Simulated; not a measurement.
# Zn2Te2N4H8, PBE: a self-consistent calculation at fixed positions

Program: an electronic-structure code (development build), plane waves with its own PAW datasets. The cell is disordered. It was generated, and needn't be a real material.

## Input

Lengths are in Å, energies in eV and positions fractional. Keys for the starting density, mixing and convergence are left out.

```yaml
crystal:
  lattice:
    - [5.415627, 0.04775, -0.192062]
    - [0.160563, 6.924735, -0.317982]
    - [0.038779, -0.86745, 6.019111]
  atoms:
    - { symbol: Zn, position: [0.674217, 0.616811, 0.407383] }
    - { symbol: Zn, position: [0.55955, 0.271366, 0.659664] }
    - { symbol: Te, position: [0.037658, 0.215665, 0.326942] }
    - { symbol: Te, position: [0.734646, 0.902134, 0.905094] }
    - { symbol: "N", position: [0.13268, 0.109022, 0.761401] }
    - { symbol: "N", position: [0.269634, 0.511714, 0.133513] }
    - { symbol: H, position: [0.776046, 0.53424, 0.91197] }
    - { symbol: H, position: [0.021394, 0.380222, 0.908588] }
    - { symbol: H, position: [0.740551, 0.352566, 0.055123] }
    - { symbol: H, position: [0.360385, 0.77981, 0.659977] }
    - { symbol: "N", position: [0.099076, 0.82821, 0.435384] }
    - { symbol: "N", position: [0.241738, 0.812866, 0.010917] }
    - { symbol: H, position: [0.434388, 0.015032, 0.221572] }
    - { symbol: H, position: [0.47306, 0.588029, 0.894476] }
    - { symbol: H, position: [0.966243, 0.684307, 0.140515] }
    - { symbol: H, position: [0.184189, 0.588806, 0.675729] }
kpoints:
  mp_grid: { grid: [4, 3, 3], shift: [0.0, 0.5, 0.5] }
magnetization:
  spin_polarized: false
scf:
  occupations: { method: fermi_dirac }
  lower_state_search: "off"
hamiltonian:
  pseudopotentials: { kind: paw }
  xc: pbe
basis:
  ecutwfc: 420
```

## Result

- Free energy: -22230.9747 eV per cell, -1389.4359 eV per atom (its zero depends on the PAW datasets)
- Energy extrapolated to zero smearing: -22230.8433 eV per cell
- Valence electrons: 84
- k-points at the start of the run: 19
- Spin: not polarised

Electrons near each atom are the smooth valence density's integral over a sphere (radii in Å: Zn 1.40, Te 1.40, N 1.02, H 0.66). The spheres may overlap, only waves up to 11 Å⁻¹ are summed, and the values aren't ionic charges.

| Atom | Electrons |
|---|---|
| Zn 1 | 10.69 |
| Zn 2 | 10.72 |
| Te 3 | 13.71 |
| Te 4 | 13.73 |
| N 5 | 4.18 |
| N 6 | 4.18 |
| H 7 | 0.48 |
| H 8 | 0.42 |
| H 9 | 0.48 |
| H 10 | 0.42 |
| N 11 | 4.14 |
| N 12 | 4.16 |
| H 13 | 0.44 |
| H 14 | 0.43 |
| H 15 | 0.43 |
| H 16 | 0.43 |

Long-wave Fourier components of the smooth valence density, as its integral over the cell times exp(-iG·r), in electrons:

| h k l | d, Å | Re | Im |
|---|---|---|---|
| 0 1 0 | 6.808 | 4.95 | -2.02 |
| 0 0 1 | 5.972 | -3.27 | -1.06 |
| 1 0 0 | 5.415 | 3.17 | 8.27 |
| 0 1 -1 | 4.974 | 8.44 | 1.18 |
| 1 1 0 | 4.298 | 2.69 | -4.75 |
| 1 -1 0 | 4.180 | 15.2 | 5.02 |
| 0 1 1 | 4.123 | 10.3 | 19.6 |
| 1 0 -1 | 4.060 | 7.29 | 12.7 |
| 1 0 1 | 3.964 | -7.26 | -14.8 |
| 1 1 -1 | 3.740 | 12.6 | 12.8 |
| 1 -1 1 | 3.591 | 2.67 | 10.1 |
| 0 2 0 | 3.404 | -13.1 | -0.14 |
| 1 1 1 | 3.281 | -22.1 | 12.7 |
| 1 -1 -1 | 3.280 | -14.5 | 16.7 |

This state isn't known to be the ground state.
